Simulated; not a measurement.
# TaP, PBE: a self-consistent calculation at fixed positions

Program: an electronic-structure code (development build), plane waves with its own PAW datasets. The cell is a known structure type with other elements put in, then strained and with its atoms displaced. It was generated, and needn't be a real material.

## Input

Lengths are in Å, energies in eV and positions fractional. Keys for the starting density, mixing and convergence are left out.

```yaml
crystal:
  lattice:
    - [-0.018931, 2.432939, 2.577607]
    - [2.479622, 0.031459, 2.527217]
    - [2.46026, 2.363187, 0.050821]
  atoms:
    - { symbol: Ta, position: [0.986198, 0.002201, 0.034045] }
    - { symbol: P, position: [0.505074, 0.499291, 0.514597] }
kpoints:
  mp_grid: { grid: [6, 6, 6], shift: [0.5, 0.5, 0.0] }
magnetization:
  spin_polarized: false
scf:
  occupations: { method: fermi_dirac, width: 0.0325 }
  lower_state_search: "off"
hamiltonian:
  pseudopotentials: { kind: paw }
  xc: pbe
basis:
  ecutwfc: 420
```

## Result

- Free energy: -10688.5647 eV per cell, -5344.2824 eV per atom (its zero depends on the PAW datasets)
- Energy extrapolated to zero smearing: -10688.5627 eV per cell
- Valence electrons: 18
- k-points at the start of the run: 108
- Spin: not polarised

Electrons near each atom are the smooth valence density's integral over a sphere (radii in Å: Ta 1.40, P 1.39). The spheres may overlap, only waves up to 11 Å⁻¹ are summed, and the values aren't ionic charges.

| Atom | Electrons |
|---|---|
| Ta 1 | 11.56 |
| P 2 | 5.40 |

Long-wave Fourier components of the smooth valence density, as its integral over the cell times exp(-iG·r), in electrons:

| h k l | d, Å | Re | Im |
|---|---|---|---|
| 1 0 0 | 2.896 | 4.59 | 0.63 |
| 1 1 1 | 2.865 | 4.52 | -0.68 |
| 0 1 0 | 2.817 | 4.49 | -0.09 |
| 0 0 1 | 2.786 | 4.32 | -1.15 |
| 1 1 0 | 2.525 | 6.37 | 0.35 |
| 0 1 1 | 2.479 | 6.00 | -1.24 |
| 1 0 1 | 2.381 | 5.56 | -0.71 |
| 1 2 1 | 1.770 | 2.62 | -0.40 |
| 2 1 1 | 1.769 | 2.61 | -0.15 |
| 1 0 -1 | 1.769 | 2.54 | 0.76 |
| 1 -1 0 | 1.731 | 2.39 | 0.23 |
| 1 1 2 | 1.704 | 2.15 | -0.79 |
| 0 1 -1 | 1.698 | 2.22 | 0.45 |
| 2 1 0 | 1.532 | 1.88 | 0.26 |

This state isn't known to be the ground state.
